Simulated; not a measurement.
# Ru2Sn8Mg2, PBE with spin-orbit coupling: a self-consistent calculation at fixed positions

Program: an electronic-structure code (development build), plane waves with its own PAW datasets. The cell is strained, with displaced atoms. It was generated, and needn't be a real material.

## Input

Lengths are in Å, energies in eV and positions fractional. Keys for the starting density, mixing and convergence are left out.

```yaml
crystal:
  lattice:
    - [0.038806, 6.645367, 0.048595]
    - [6.764351, 0.038806, 0.038975]
    - [3.369284, 3.301822, -5.476409]
  atoms:
    - { symbol: Ru, position: [0.277786, 0.235679, 0.488025] }
    - { symbol: Ru, position: [0.76559, 0.742333, 0.491964] }
    - { symbol: Sn, position: [0.6884, 0.534842, 0.269547] }
    - { symbol: Sn, position: [0.471253, 0.013882, 0.309189] }
    - { symbol: Sn, position: [0.005596, 0.201397, 0.304762] }
    - { symbol: Sn, position: [0.188399, 0.688318, 0.296124] }
    - { symbol: Sn, position: [0.783432, 0.315518, 0.697276] }
    - { symbol: Sn, position: [0.015243, 0.800943, 0.713943] }
    - { symbol: Sn, position: [0.508937, 0.997697, 0.7136] }
    - { symbol: Sn, position: [0.26422, 0.515022, 0.71702] }
    - { symbol: Mg, position: [0.992036, 0.007796, 0.022463] }
    - { symbol: Mg, position: [0.49337, 0.494545, 0.020542] }
kpoints:
  mp_grid: { grid: [3, 3, 3], shift: [0.5, 0.5, 0.0] }
magnetization:
  noncollinear: true
  spin_orbit: true
scf:
  occupations: { method: methfessel_paxton, width: 0.0444 }
hamiltonian:
  pseudopotentials: { kind: paw_fr }
  xc: pbe
basis:
  ecutwfc: 420
```

## Result

- Free energy: -63818.3601 eV per cell, -5318.1967 eV per atom (its zero depends on the PAW datasets)
- Energy extrapolated to zero smearing: -63818.3598 eV per cell
- Valence electrons: 164
- k-points at the start of the run: 14
- Spin: spinor wavefunctions, with every site's spin moment under 0.01 μB

Electrons near each atom are the smooth valence density's integral over a sphere (radii in Å: Ru 1.40, Sn 1.40, Mg 1.40). The spheres may overlap, only waves up to 11 Å⁻¹ are summed, and the values aren't ionic charges.

| Atom | Electrons |
|---|---|
| Ru 1 | 15.43 |
| Ru 2 | 15.27 |
| Sn 3 | 12.39 |
| Sn 4 | 12.52 |
| Sn 5 | 12.39 |
| Sn 6 | 12.43 |
| Sn 7 | 12.42 |
| Sn 8 | 12.52 |
| Sn 9 | 12.38 |
| Sn 10 | 12.42 |
| Mg 11 | 9.06 |
| Mg 12 | 9.15 |

Long-wave Fourier components of the smooth valence density, as its integral over the cell times exp(-iG·r), in electrons:

| h k l | d, Å | Re | Im |
|---|---|---|---|
| 0 1 0 | 5.797 | -1.04 | 2.17 |
| 0 1 1 | 5.738 | -3.84 | 1.07 |
| 1 0 0 | 5.730 | 0.47 | -2.95 |
| 1 0 1 | 5.657 | -1.26 | 2.47 |
| 0 0 1 | 5.519 | -34.3 | -3.56 |
| 1 1 1 | 4.767 | 12.4 | 0.95 |
| 1 -1 0 | 4.713 | 11.3 | -7.11 |
| 1 1 0 | 3.641 | -2.06 | 2.29 |
| 1 -1 -1 | 3.588 | 3.04 | 15.0 |
| 1 -1 1 | 3.580 | 1.13 | -5.19 |
| 1 1 2 | 3.575 | -3.07 | -9.51 |
| 0 2 1 | 3.382 | 9.58 | 4.99 |
| 2 0 1 | 3.322 | 20.5 | -7.21 |
| 0 1 -1 | 3.248 | -1.48 | 0.18 |

This state isn't known to be the ground state.
